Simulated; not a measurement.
# Be2Cl5, a composed functional: a self-consistent calculation at fixed positions

Program: an electronic-structure code (development build), plane waves with its own PAW datasets. The cell is a crystal's, with a point defect. It was generated, and needn't be a real material.

## Input

Lengths are in Å, energies in eV and positions fractional. Keys for the starting density, mixing and convergence are left out.

```yaml
crystal:
  lattice:
    - [3.467028, 5.807322, -0.157765]
    - [-3.504932, 5.829206, -0.020077]
    - [-0.07814, -0.058271, 3.946062]
  atoms:
    - { symbol: Be, position: [0.354621, 0.330012, 0.250034] }
    - { symbol: Be, position: [0.660764, 0.65677, 0.742617] }
    - { symbol: Cl, position: [0.073427, 0.316146, 0.753918] }
    - { symbol: Cl, position: [0.7081, 0.376008, 0.185934] }
    - { symbol: Cl, position: [0.621879, 0.060893, 0.748482] }
    - { symbol: Cl, position: [0.916684, 0.694569, 0.269919] }
    - { symbol: Cl, position: [0.324629, 0.602076, 0.743488] }
kpoints:
  mp_grid: { grid: [2, 2, 3], shift: [0, 0, 0] }
magnetization:
  spin_polarized: false
scf:
  occupations: { method: fermi_dirac, width: 0.0737 }
hamiltonian:
  pseudopotentials: { kind: paw }
  xc:
    exchange: pbe
    correlation: pbe
    exx: { coeff: 0.467, omega: 0.106 }
basis:
  ecutwfc: 420
```

## Result

The hybrid ran on the mesh above. Its free energy and density were then corrected to a 3×3×5 mesh, by adding the change that a PBE run showed between the two meshes.

- Free energy: -5588.8459 eV per cell, -798.4066 eV per atom (its zero depends on the PAW datasets)
- Valence electrons: 39
- k-points at the start of the run: 8
- Spin: not polarised

Electrons near each atom are the smooth valence density's integral over a sphere (radii in Å: Be 1.31, Cl 1.28). The spheres may overlap, only waves up to 11 Å⁻¹ are summed, and the values aren't ionic charges.

| Atom | Electrons |
|---|---|
| Be 1 | 0.84 |
| Be 2 | 0.92 |
| Cl 3 | 6.12 |
| Cl 4 | 6.16 |
| Cl 5 | 6.13 |
| Cl 6 | 6.10 |
| Cl 7 | 6.15 |

Long-wave Fourier components of the smooth valence density, as its integral over the cell times exp(-iG·r), in electrons:

| h k l | d, Å | Re | Im |
|---|---|---|---|
| 0 1 0 | 5.997 | -9.04 | -2.75 |
| 1 0 0 | 5.958 | 0.73 | 4.96 |
| 1 1 0 | 5.816 | -1.88 | 5.04 |
| 0 0 1 | 3.942 | 1.10 | 5.22 |
| 1 -1 0 | 3.484 | -4.77 | 1.90 |
| 1 2 0 | 3.399 | -9.88 | 3.98 |
| 2 1 0 | 3.378 | -7.52 | -4.31 |
| 1 0 -1 | 3.365 | -8.27 | 4.96 |
| 0 1 1 | 3.323 | 2.39 | 1.13 |
| 1 1 -1 | 3.310 | 3.01 | 0.09 |
| 0 1 -1 | 3.267 | -4.21 | -4.51 |
| 1 1 1 | 3.219 | -0.03 | -2.56 |
| 1 0 1 | 3.216 | 6.73 | -2.17 |
| 0 2 0 | 2.998 | -1.47 | -1.98 |

This state isn't known to be the ground state.
